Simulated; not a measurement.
# Pr2Lu2Se6, a composed functional: a self-consistent calculation at fixed positions

Program: an electronic-structure code (development build), plane waves with its own PAW datasets. The cell is strained, with displaced atoms. It was generated, and needn't be a real material.

## Input

Lengths are in Å, energies in eV and positions fractional. Keys for the starting density, mixing and convergence are left out.

```yaml
crystal:
  lattice:
    - [3.960965, 0.126555, 0.072608]
    - [1.775161, -6.447462, -0.274403]
    - [-0.178836, -0.471702, -9.725536]
  atoms:
    - { symbol: Pr, position: [0.753338, 0.510792, 0.756024] }
    - { symbol: Pr, position: [0.240229, 0.511394, 0.247954] }
    - { symbol: Lu, position: [0.988449, 0.000589, 0.003643] }
    - { symbol: Lu, position: [0.012812, 0.004253, 0.505934] }
    - { symbol: Se, position: [0.342942, 0.286007, 0.942652] }
    - { symbol: Se, position: [0.645756, 0.721024, 0.419976] }
    - { symbol: Se, position: [0.655506, 0.715731, 0.064298] }
    - { symbol: Se, position: [0.335706, 0.303688, 0.560461] }
    - { symbol: Se, position: [0.076753, 0.834917, 0.7449] }
    - { symbol: Se, position: [0.901116, 0.173867, 0.250533] }
kpoints:
  mp_grid: { grid: [5, 3, 2], shift: [0.5, 0.5, 0.5] }
magnetization:
  spin_polarized: false
scf:
  occupations: { method: fermi_dirac, width: 0.1394 }
  lower_state_search: standard
hamiltonian:
  pseudopotentials: { kind: paw }
  xc: { exchange: r2scan, correlation: pbe }
basis:
  ecutwfc: 500
```

## Result

- Free energy: -76263.0016 eV per cell, -7626.3002 eV per atom (its zero depends on the PAW datasets)
- Energy extrapolated to zero smearing: -76262.4859 eV per cell
- Valence electrons: 172
- k-points at the start of the run: 15
- Spin: not polarised

Electrons near each atom are the smooth valence density's integral over a sphere (radii in Å: Pr 1.40, Lu 1.40, Se 1.40). The spheres may overlap, only waves up to 11 Å⁻¹ are summed, and the values aren't ionic charges.

| Atom | Electrons |
|---|---|
| Pr 1 | 10.33 |
| Pr 2 | 10.34 |
| Lu 3 | 22.88 |
| Lu 4 | 22.94 |
| Se 5 | 15.25 |
| Se 6 | 15.16 |
| Se 7 | 15.29 |
| Se 8 | 15.16 |
| Se 9 | 15.36 |
| Se 10 | 15.29 |

Long-wave Fourier components of the smooth valence density, as its integral over the cell times exp(-iG·r), in electrons:

| h k l | d, Å | Re | Im |
|---|---|---|---|
| 0 0 1 | 9.688 | 0.78 | -2.03 |
| 0 1 0 | 6.479 | 24.6 | 0.95 |
| 0 1 1 | 5.637 | -2.67 | 0.75 |
| 0 1 -1 | 5.165 | 2.86 | -0.36 |
| 0 0 2 | 4.844 | 33.7 | -1.59 |
| 0 1 2 | 4.068 | 33.1 | -6.18 |
| 1 0 0 | 3.847 | 32.5 | 0.44 |
| 1 1 0 | 3.719 | 25.6 | 0.54 |
| 0 1 -2 | 3.715 | 33.2 | -1.85 |
| 1 0 -1 | 3.651 | -15.8 | 1.82 |
| 1 0 1 | 3.505 | 14.6 | 6.60 |
| 1 1 -1 | 3.475 | 11.0 | 1.88 |
| 1 1 1 | 3.468 | -14.1 | 2.76 |
| 0 2 0 | 3.240 | -4.76 | 1.15 |

This state isn't known to be the ground state.
